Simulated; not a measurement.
# Bi2FeDy6, PBE +U: a self-consistent calculation at fixed positions

Program: an electronic-structure code (development build), plane waves with its own PAW datasets. The cell is a known structure type with other elements put in, at an estimated volume. It was generated, and needn't be a real material.

## Input

Lengths are in Å, energies in eV and positions fractional. Keys for the starting density, mixing and convergence are left out.

```yaml
crystal:
  lattice:
    - [4.13026814, 7.15382977, 0.0]
    - [-4.13026814, 7.15382977, 0.0]
    - [0.0, 0.0, 4.21350262]
  atoms:
    - { symbol: Bi, position: [0.3333, 0.3334, 0.0] }
    - { symbol: Bi, position: [0.6667, 0.6666, 0.0] }
    - { symbol: Fe, position: [0.0, 0.0, 0.5], spin: 4.0 }
    - { symbol: Dy, position: [0.599, 0.401, 0.5], spin: 5.0 }
    - { symbol: Dy, position: [0.401, 0.0, 0.5], spin: 5.0 }
    - { symbol: Dy, position: [0.0, 0.599, 0.5], spin: 5.0 }
    - { symbol: Dy, position: [0.24, 0.76, 0.0], spin: 5.0 }
    - { symbol: Dy, position: [0.76, 0.0, 0.0], spin: 5.0 }
    - { symbol: Dy, position: [0.0, 0.24, 0.0], spin: 5.0 }
kpoints:
  mp_grid: { grid: [3, 3, 4], shift: [0.0, 0.0, 0.0] }
magnetization:
  spin_polarized: true
scf:
  occupations: { method: fermi_dirac, width: 0.0409 }
hamiltonian:
  pseudopotentials: { kind: paw }
  xc: pbe
  hubbard:
    projectors: all-electron-ortho-atomic
    sites:
      - { species: Dy, l: f, u_eff: 6.52 }
      - { species: Fe, l: d, u_eff: 6.62 }
basis:
  ecutwfc: 420
```

## Result

- Free energy: -92902.6995 eV per cell, -10322.5222 eV per atom (its zero depends on the PAW datasets)
- Energy extrapolated to zero smearing: -92902.6846 eV per cell
- Valence electrons: 166
- k-points at the start of the run: 19 (the crystal's symmetry wasn't imposed)
- Spin: collinear
- Total spin moment of the cell: about 32.6 μB

Electrons near each atom are the smooth valence density's integral over a sphere (radii in Å: Bi 1.40, Fe 1.40, Dy 1.40). The spheres may overlap, only waves up to 11 Å⁻¹ are summed, and the values aren't ionic charges. The spin moments are the program's own, from other spheres that don't overlap.

| Atom | Electrons | Spin moment, μB |
|---|---|---|
| Bi 1 | 13.07 | -0.03 |
| Bi 2 | 13.06 | -0.03 |
| Fe 3 | 15.48 | -2.79 |
| Dy 4 | 17.68 | 5.43 |
| Dy 5 | 17.69 | 5.43 |
| Dy 6 | 17.68 | 5.43 |
| Dy 7 | 17.77 | 5.35 |
| Dy 8 | 17.77 | 5.35 |
| Dy 9 | 17.77 | 5.35 |

Long-wave Fourier components of the smooth valence density, as its integral over the cell times exp(-iG·r), in electrons:

| h k l | d, Å | Re | Im |
|---|---|---|---|
| 0 1 0 | 7.154 | 10.9 | 0.00 |
| 1 0 0 | 7.154 | 10.9 | 0.00 |
| 1 1 0 | 7.154 | 10.9 | 0.00 |
| 0 0 1 | 4.213 | 7.86 | -0.03 |
| 1 -1 0 | 4.130 | 1.51 | -3.60 |
| 1 2 0 | 4.130 | 1.51 | -3.60 |
| 2 1 0 | 4.130 | 1.51 | 3.60 |
| 0 1 1 | 3.631 | 2.54 | -0.02 |
| 0 1 -1 | 3.631 | 2.53 | 0.01 |
| 1 0 1 | 3.631 | 2.55 | -0.01 |
| 1 0 -1 | 3.631 | 2.55 | 0.02 |
| 1 1 1 | 3.631 | 2.55 | -0.01 |
| 1 1 -1 | 3.631 | 2.55 | 0.02 |
| 0 2 0 | 3.577 | 12.3 | 0.00 |

This state isn't known to be the ground state. An open f shell has many self-consistent states, and a run often ends in a higher one.
